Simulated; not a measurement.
# ScSb, a composed functional: a self-consistent calculation at fixed positions

Program: an electronic-structure code (development build), plane waves with its own PAW datasets. The cell is a crystal's, with a point defect. It was generated, and needn't be a real material.

## Input

Lengths are in Å, energies in eV and positions fractional. Keys for the starting density, mixing and convergence are left out.

```yaml
crystal:
  lattice:
    - [-0.068683, 3.051225, 3.117122]
    - [3.138931, -0.064606, 3.113045]
    - [3.218108, 3.126325, -0.143783]
  atoms:
    - { symbol: Sc, position: [0.98659, 0.002244, 0.002352] }
    - { symbol: Sb, position: [0.275374, 0.24622, 0.227581] }
kpoints:
  mp_grid: { grid: [3, 3, 3], shift: [0, 0, 0] }
magnetization:
  spin_polarized: false
scf:
  occupations: { method: fermi_dirac }
hamiltonian:
  pseudopotentials: { kind: paw }
  xc:
    exchange: pbe
    correlation: pbe
    exx: { coeff: 0.46, omega: 0.138 }
basis:
  ecutwfc: 420
```

## Result

The hybrid ran on the mesh above. Its free energy and density were then corrected to a 5×5×5 mesh, by adding the change that a PBE run showed between the two meshes.

- Free energy: -8629.7782 eV per cell, -4314.8891 eV per atom (its zero depends on the PAW datasets)
- Valence electrons: 26
- k-points at the start of the run: 14
- Spin: not polarised

Electrons near each atom are the smooth valence density's integral over a sphere (radii in Å: Sc 1.40, Sb 1.40). The spheres may overlap, only waves up to 11 Å⁻¹ are summed, and the values aren't ionic charges.

| Atom | Electrons |
|---|---|
| Sc 1 | 9.42 |
| Sb 2 | 13.49 |

Long-wave Fourier components of the smooth valence density, as the integral over the cell of the density times exp(-iG·r), in electrons:

| h k l | d, Å | Re | Im |
|---|---|---|---|
| 0 0 1 | 3.777 | 8.79 | -10.7 |
| 1 0 0 | 3.659 | 5.40 | -9.73 |
| 0 1 0 | 3.657 | 7.37 | -10.6 |
| 1 1 1 | 3.557 | 6.91 | 10.6 |
| 0 1 1 | 3.210 | -2.79 | -1.76 |
| 1 1 0 | 3.182 | -2.81 | 1.73 |
| 1 0 1 | 3.119 | -2.83 | 0.59 |
| 1 0 -1 | 2.314 | 11.4 | -1.57 |
| 0 1 -1 | 2.278 | 11.6 | -0.80 |
| 1 1 2 | 2.239 | 11.3 | 1.18 |
| 1 -1 0 | 2.235 | 11.1 | -0.75 |
| 1 2 1 | 2.210 | 11.1 | 0.39 |
| 2 1 1 | 2.180 | 10.8 | -0.35 |
| 1 1 -1 | 1.966 | 2.38 | -5.05 |

This state isn't known to be the ground state.
